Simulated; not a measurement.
# Dy2B4C4, r2SCAN: a self-consistent calculation at fixed positions

Program: an electronic-structure code (development build), plane waves with its own PAW datasets. The cell is a crystal's, with a point defect. It was generated, and needn't be a real material.

## Input

Lengths are in Å, energies in eV and positions fractional. Keys for the starting density, mixing and convergence are left out.

```yaml
crystal:
  lattice:
    - [5.363868, -0.010197, 0.041814]
    - [-0.010197, 5.488501, 0.028772]
    - [0.027835, 0.019153, 3.622003]
  atoms:
    - { symbol: Dy, position: [0.003703, 0.982733, 0.988859] }
    - { symbol: Dy, position: [0.500209, 0.489216, 0.987722] }
    - { symbol: B, position: [0.361296, 0.868239, 0.49494] }
    - { symbol: C, position: [0.127564, 0.362782, 0.506068] }
    - { symbol: B, position: [0.63838, 0.139689, 0.499921] }
    - { symbol: B, position: [0.851246, 0.627078, 0.51046] }
    - { symbol: C, position: [0.175288, 0.664026, 0.492874] }
    - { symbol: C, position: [0.330273, 0.163065, 0.483734] }
    - { symbol: C, position: [0.83759, 0.331008, 0.484237] }
    - { symbol: B, position: [0.663733, 0.840533, 0.490833] }
kpoints:
  mp_grid: { grid: [4, 4, 5], shift: [0.0, 0.0, 0.5] }
magnetization:
  spin_polarized: false
scf:
  occupations: { method: cold, width: 0.0633 }
hamiltonian:
  pseudopotentials: { kind: paw }
  xc: r2scan
basis:
  ecutwfc: 500
```

## Result

- Free energy: -22861.3090 eV per cell, -2286.1309 eV per atom (its zero depends on the PAW datasets)
- Energy extrapolated to zero smearing: -22861.2955 eV per cell
- Valence electrons: 68
- k-points at the start of the run: 42
- Spin: not polarised

Electrons near each atom are the smooth valence density's integral over a sphere (radii in Å: Dy 1.40, B 1.15, C 1.06). The spheres may overlap, only waves up to 11 Å⁻¹ are summed, and the values aren't ionic charges.

| Atom | Electrons |
|---|---|
| Dy 1 | 17.92 |
| Dy 2 | 17.92 |
| B 3 | 3.76 |
| C 4 | 4.14 |
| B 5 | 3.71 |
| B 6 | 3.54 |
| C 7 | 4.16 |
| C 8 | 4.21 |
| C 9 | 4.33 |
| B 10 | 3.70 |

Long-wave Fourier components of the smooth valence density, as its integral over the cell times exp(-iG·r), in electrons:

| h k l | d, Å | Re | Im |
|---|---|---|---|
| 0 1 0 | 5.488 | -1.08 | -1.00 |
| 1 0 0 | 5.363 | 1.06 | -1.77 |
| 1 -1 0 | 3.843 | 22.6 | -2.51 |
| 1 1 0 | 3.828 | 23.2 | 1.65 |
| 0 0 1 | 3.622 | 10.2 | 1.47 |
| 0 1 1 | 3.038 | 0.59 | 1.71 |
| 1 0 1 | 3.023 | -0.98 | 1.06 |
| 0 1 -1 | 3.008 | 1.06 | 2.22 |
| 1 0 -1 | 2.980 | -0.88 | 0.94 |
| 0 2 0 | 2.744 | 18.6 | 4.19 |
| 2 0 0 | 2.682 | 18.2 | -0.61 |
| 1 1 1 | 2.655 | 26.5 | 3.80 |
| 1 -1 1 | 2.641 | 27.2 | -0.71 |
| 1 -1 -1 | 2.631 | 27.0 | -4.52 |

This state isn't known to be the ground state.
